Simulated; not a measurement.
# AuAgCs2Cl6, PBE: a self-consistent calculation at fixed positions

Program: an electronic-structure code (development build), plane waves with its own PAW datasets. The cell is strained, with displaced atoms. It was generated, and needn't be a real material.

## Input

Lengths are in Å, energies in eV and positions fractional. Keys for the starting density, mixing and convergence are left out.

```yaml
crystal:
  lattice:
    - [0.064383, 7.282341, 0.256749]
    - [7.468686, 0.064383, -0.046258]
    - [3.80104, 3.481844, -5.328059]
  atoms:
    - { symbol: Au, position: [0.985242, 0.022435, 0.006269] }
    - { symbol: Ag, position: [0.500729, 0.484271, 0.986914] }
    - { symbol: Cs, position: [0.738347, 0.23428, 0.509029] }
    - { symbol: Cs, position: [0.206088, 0.802155, 0.476637] }
    - { symbol: Cl, position: [0.247481, 0.248389, 0.464907] }
    - { symbol: Cl, position: [0.697682, 0.720748, 0.603694] }
    - { symbol: Cl, position: [0.239403, 0.21389, 0.011515] }
    - { symbol: Cl, position: [0.263074, 0.782975, 0.937194] }
    - { symbol: Cl, position: [0.749651, 0.789419, 0.988296] }
    - { symbol: Cl, position: [0.795038, 0.206695, 0.004043] }
kpoints:
  mp_grid: { grid: [3, 3, 4], shift: [0.0, 0.5, 0.0] }
magnetization:
  spin_polarized: false
scf:
  occupations: { method: fermi_dirac }
  lower_state_search: "off"
hamiltonian:
  pseudopotentials: { kind: paw }
  xc: pbe
basis:
  ecutwfc: 420
```

## Result

- Free energy: -38566.2547 eV per cell, -3856.6255 eV per atom (its zero depends on the PAW datasets)
- Energy extrapolated to zero smearing: -38566.2410 eV per cell
- Valence electrons: 98
- k-points at the start of the run: 19
- Spin: not polarised

Electrons near each atom are the smooth valence density's integral over a sphere (radii in Å: Au 1.40, Ag 1.40, Cs 1.40, Cl 1.28). The spheres may overlap, only waves up to 11 Å⁻¹ are summed, and the values aren't ionic charges.

| Atom | Electrons |
|---|---|
| Au 1 | 18.19 |
| Ag 2 | 18.15 |
| Cs 3 | 6.69 |
| Cs 4 | 6.70 |
| Cl 5 | 6.19 |
| Cl 6 | 6.39 |
| Cl 7 | 6.23 |
| Cl 8 | 6.15 |
| Cl 9 | 6.14 |
| Cl 10 | 6.79 |

Long-wave Fourier components of the smooth valence density, as the integral over the cell of the density times exp(-iG·r), in electrons:

| h k l | d, Å | Re | Im |
|---|---|---|---|
| 1 0 0 | 6.245 | 0.63 | 1.21 |
| 0 1 1 | 6.190 | -3.63 | -5.23 |
| 0 1 0 | 6.112 | 6.96 | -4.25 |
| 1 0 1 | 5.850 | -3.05 | -0.85 |
| 0 0 1 | 5.423 | 32.3 | 4.47 |
| 1 1 1 | 5.256 | 31.2 | 0.94 |
| 1 -1 0 | 5.162 | 32.4 | 2.33 |
| 1 1 0 | 3.855 | 28.5 | -2.77 |
| 1 -1 -1 | 3.855 | 28.8 | 4.85 |
| 0 2 1 | 3.734 | 26.7 | -3.97 |
| 1 1 2 | 3.698 | 27.8 | 6.01 |
| 2 0 1 | 3.634 | 26.6 | 8.00 |
| 1 -1 1 | 3.632 | 27.0 | 6.54 |
| 1 0 -1 | 3.332 | 3.30 | 4.92 |

This state isn't known to be the ground state.
